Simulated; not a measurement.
# Ni4H4Sn4Ce4, PBE: a self-consistent calculation at fixed positions

Program: an electronic-structure code (development build), plane waves with its own PAW datasets. The cell matches entry 1533267 of the Crystallography Open Database, at 0.999 times its volume per atom.

## Input

Lengths are in Å, energies in eV and positions fractional. Keys for the starting density, mixing and convergence are left out.

```yaml
crystal:
  lattice:
    - [7.236313, 0.0, 0.0]
    - [0.0, 8.444031, 0.0]
    - [0.0, 0.0, 4.396975]
  atoms:
    - { symbol: Ni, position: [0.7868, 0.8999, 0.233] }
    - { symbol: Ni, position: [0.2132, 0.1001, 0.733] }
    - { symbol: Ni, position: [0.7132, 0.3999, 0.733] }
    - { symbol: Ni, position: [0.2868, 0.6001, 0.233] }
    - { symbol: H, position: [0.4325, 0.0757, 0.768] }
    - { symbol: H, position: [0.5675, 0.9243, 0.268] }
    - { symbol: H, position: [0.0675, 0.5757, 0.268] }
    - { symbol: H, position: [0.9325, 0.4243, 0.768] }
    - { symbol: Sn, position: [0.6729, 0.5753, 0.259] }
    - { symbol: Sn, position: [0.3271, 0.4247, 0.759] }
    - { symbol: Sn, position: [0.8271, 0.0753, 0.759] }
    - { symbol: Sn, position: [0.1729, 0.9247, 0.259] }
    - { symbol: Ce, position: [0.01, 0.3063, 0.211] }
    - { symbol: Ce, position: [0.99, 0.6937, 0.711] }
    - { symbol: Ce, position: [0.49, 0.8063, 0.711] }
    - { symbol: Ce, position: [0.51, 0.1937, 0.211] }
kpoints:
  mp_grid: { grid: [3, 2, 4], shift: [0.0, 0.5, 0.0] }
magnetization:
  spin_polarized: false
scf:
  occupations: { method: fermi_dirac }
  lower_state_search: "off"
hamiltonian:
  pseudopotentials: { kind: paw }
  xc: pbe
basis:
  ecutwfc: 420
```

## Result

- Free energy: -73830.2729 eV per cell, -4614.3921 eV per atom (its zero depends on the PAW datasets)
- Energy extrapolated to zero smearing: -73829.8361 eV per cell
- Valence electrons: 180
- k-points at the start of the run: 6
- Spin: not polarised

Electrons near each atom are the smooth valence density's integral over a sphere (radii in Å: Ni 1.38, H 0.66, Sn 1.40, Ce 1.40). The spheres may overlap, only waves up to 11 Å⁻¹ are summed, and the values aren't ionic charges.

| Atom | Electrons |
|---|---|
| Ni 1 | 17.73 |
| Ni 2 | 17.73 |
| Ni 3 | 17.73 |
| Ni 4 | 17.73 |
| H 5 | 0.70 |
| H 6 | 0.70 |
| H 7 | 0.70 |
| H 8 | 0.70 |
| Sn 9 | 12.38 |
| Sn 10 | 12.38 |
| Sn 11 | 12.38 |
| Sn 12 | 12.38 |
| Ce 13 | 9.37 |
| Ce 14 | 9.37 |
| Ce 15 | 9.37 |
| Ce 16 | 9.37 |

Long-wave Fourier components of the smooth valence density, as its integral over the cell times exp(-iG·r), in electrons:

| h k l | d, Å | Re | Im |
|---|---|---|---|
| 1 1 0 | 5.495 | 16.5 | 0.00 |
| 1 -1 0 | 5.495 | 16.5 | 0.00 |
| 0 2 0 | 4.222 | 23.6 | 0.00 |
| 0 1 1 | 3.900 | 31.1 | -3.48 |
| 0 1 -1 | 3.900 | -31.1 | -3.48 |
| 1 2 0 | 3.647 | -27.7 | 0.00 |
| 1 -2 0 | 3.647 | 27.7 | 0.00 |
| 2 0 0 | 3.618 | -48.5 | 0.00 |
| 1 1 1 | 3.433 | 18.2 | 6.49 |
| 1 1 -1 | 3.433 | -18.2 | 6.49 |
| 1 -1 1 | 3.433 | 18.2 | 6.49 |
| 1 -1 -1 | 3.433 | -18.2 | 6.49 |
| 2 1 0 | 3.326 | -3.16 | 0.00 |
| 2 -1 0 | 3.326 | 3.16 | 0.00 |

This state isn't known to be the ground state.
